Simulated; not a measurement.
# Cu4F6O4, a composed functional: a self-consistent calculation at fixed positions

Program: an electronic-structure code (development build), plane waves with its own PAW datasets. The cell is a known structure type with other elements put in, at an estimated volume. It was generated, and needn't be a real material.

## Input

Lengths are in Å, energies in eV and positions fractional. Keys for the starting density, mixing and convergence are left out.

```yaml
crystal:
  lattice:
    - [5.05178075, 0.0, 0.0]
    - [-0.03223728, 5.56397151, 0.0]
    - [-2.29035651, -2.16492779, 5.93704929]
  atoms:
    - { symbol: Cu, position: [0.58, 0.68111, 0.67621] }
    - { symbol: Cu, position: [0.42, 0.31889, 0.32379] }
    - { symbol: Cu, position: [0.92495, 0.807, 0.31351] }
    - { symbol: Cu, position: [0.07505, 0.193, 0.68649] }
    - { symbol: F, position: [0.8866, 0.7472, 0.992] }
    - { symbol: F, position: [0.1134, 0.2528, 0.008] }
    - { symbol: F, position: [0.4284, 0.028, 0.7853] }
    - { symbol: F, position: [0.5716, 0.972, 0.2147] }
    - { symbol: F, position: [0.3357, 0.5294, 0.8037] }
    - { symbol: F, position: [0.6643, 0.4706, 0.1963] }
    - { symbol: O, position: [0.7617, 0.3583, 0.605] }
    - { symbol: O, position: [0.2383, 0.6417, 0.395] }
    - { symbol: O, position: [0.8454, 0.8597, 0.5928] }
    - { symbol: O, position: [0.1546, 0.1403, 0.4072] }
kpoints:
  mp_grid: { grid: [4, 4, 3], shift: [0.5, 0.5, 0.0] }
magnetization:
  spin_polarized: false
scf:
  occupations: { method: gaussian, width: 0.0786 }
  lower_state_search: "off"
hamiltonian:
  pseudopotentials: { kind: paw }
  xc: { exchange: r2scan, correlation: pbe }
basis:
  ecutwfc: 500
```

## Result

- Free energy: -33636.5958 eV per cell, -2402.6140 eV per atom (its zero depends on the PAW datasets)
- Energy extrapolated to zero smearing: -33636.5769 eV per cell
- Valence electrons: 142
- k-points at the start of the run: 24
- Spin: not polarised

Electrons near each atom are the smooth valence density's integral over a sphere (radii in Å: Cu 1.40, F 0.96, O 0.95). The spheres may overlap, only waves up to 11 Å⁻¹ are summed, and the values aren't ionic charges.

| Atom | Electrons |
|---|---|
| Cu 1 | 18.65 |
| Cu 2 | 18.65 |
| Cu 3 | 19.02 |
| Cu 4 | 19.02 |
| F 5 | 6.64 |
| F 6 | 6.64 |
| F 7 | 6.64 |
| F 8 | 6.64 |
| F 9 | 6.63 |
| F 10 | 6.63 |
| O 11 | 5.51 |
| O 12 | 5.51 |
| O 13 | 5.48 |
| O 14 | 5.48 |

Long-wave Fourier components of the smooth valence density, as its integral over the cell times exp(-iG·r), in electrons:

| h k l | d, Å | Re | Im |
|---|---|---|---|
| 0 0 1 | 5.937 | -26.4 | 0.00 |
| 0 1 0 | 5.227 | -2.46 | 0.00 |
| 0 1 -1 | 4.829 | -1.79 | 0.00 |
| 1 0 0 | 4.710 | -1.17 | 0.00 |
| 1 0 -1 | 4.584 | -2.73 | 0.00 |
| 1 -1 0 | 3.748 | 51.4 | 0.00 |
| 1 1 -1 | 3.712 | -57.7 | 0.00 |
| 0 1 1 | 3.389 | 1.15 | 0.00 |
| 1 1 0 | 3.294 | -12.1 | 0.00 |
| 1 -1 -1 | 3.231 | 19.8 | 0.00 |
| 1 0 1 | 3.173 | 4.41 | 0.00 |
| 1 -1 1 | 3.111 | -47.5 | 0.00 |
| 0 1 -2 | 3.073 | -0.18 | 0.00 |
| 1 0 -2 | 3.059 | -3.20 | 0.00 |

This state isn't known to be the ground state.
